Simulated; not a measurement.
# O2Bi2As2Y2, r2SCAN: a self-consistent calculation at fixed positions

Program: an electronic-structure code (development build), plane waves with its own PAW datasets. The cell is a known structure type with other elements put in, at an estimated volume. It was generated, and needn't be a real material.

## Input

Lengths are in Å, energies in eV and positions fractional. Keys for the starting density, mixing and convergence are left out.

```yaml
crystal:
  lattice:
    - [2.850765, 2.850765, 0.0]
    - [2.850765, -2.850765, 0.0]
    - [0.0, 0.0, -14.45593]
  atoms:
    - { symbol: O, position: [0.25, 0.25, 0.0] }
    - { symbol: O, position: [0.75, 0.75, 0.0] }
    - { symbol: Bi, position: [0.25, 0.75, 0.9051] }
    - { symbol: Bi, position: [0.75, 0.25, 0.0949] }
    - { symbol: As, position: [0.25, 0.25, 0.5] }
    - { symbol: As, position: [0.75, 0.75, 0.5] }
    - { symbol: "Y", position: [0.25, 0.75, 0.5994] }
    - { symbol: "Y", position: [0.75, 0.25, 0.4006] }
kpoints:
  mp_grid: { grid: [5, 5, 2], shift: [0.0, 0.0, 0.5] }
magnetization:
  spin_polarized: false
scf:
  occupations: { method: fermi_dirac }
  lower_state_search: "off"
hamiltonian:
  pseudopotentials: { kind: paw }
  xc: r2scan
total_charge: -2
basis:
  ecutwfc: 500
```

## Result

- Free energy: -43386.6171 eV per cell, -5423.3271 eV per atom (its zero depends on the PAW datasets)
- Energy extrapolated to zero smearing: -43386.5112 eV per cell
- Valence electrons: 96
- k-points at the start of the run: 6
- Spin: not polarised

Electrons near each atom are the smooth valence density's integral over a sphere (radii in Å: O 0.95, Bi 1.40, As 1.40, Y 1.40). The spheres may overlap, only waves up to 11 Å⁻¹ are summed, and the values aren't ionic charges.

| Atom | Electrons |
|---|---|
| O 1 | 5.59 |
| O 2 | 5.59 |
| Bi 3 | 12.65 |
| Bi 4 | 12.65 |
| As 5 | 14.90 |
| As 6 | 14.90 |
| Y 7 | 9.50 |
| Y 8 | 9.50 |

Long-wave Fourier components of the smooth valence density, as its integral over the cell times exp(-iG·r), in electrons:

| h k l | d, Å | Re | Im |
|---|---|---|---|
| 0 0 1 | 14.456 | -10.7 | 0.00 |
| 0 0 2 | 7.228 | 55.0 | 0.00 |
| 0 0 3 | 4.819 | -15.2 | 0.00 |
| 0 1 1 | 3.883 | -18.8 | 0.00 |
| 0 1 -1 | 3.883 | 18.8 | 0.00 |
| 1 0 1 | 3.883 | 18.8 | 0.00 |
| 1 0 -1 | 3.883 | -18.8 | 0.00 |
| 0 0 4 | 3.614 | 8.95 | 0.00 |
| 0 1 2 | 3.521 | -5.09 | 0.00 |
| 0 1 -2 | 3.521 | 5.09 | 0.00 |
| 1 0 2 | 3.521 | 5.09 | 0.00 |
| 1 0 -2 | 3.521 | -5.09 | 0.00 |
| 0 1 3 | 3.092 | -26.5 | 0.00 |
| 0 1 -3 | 3.092 | 26.5 | 0.00 |

This state isn't known to be the ground state.
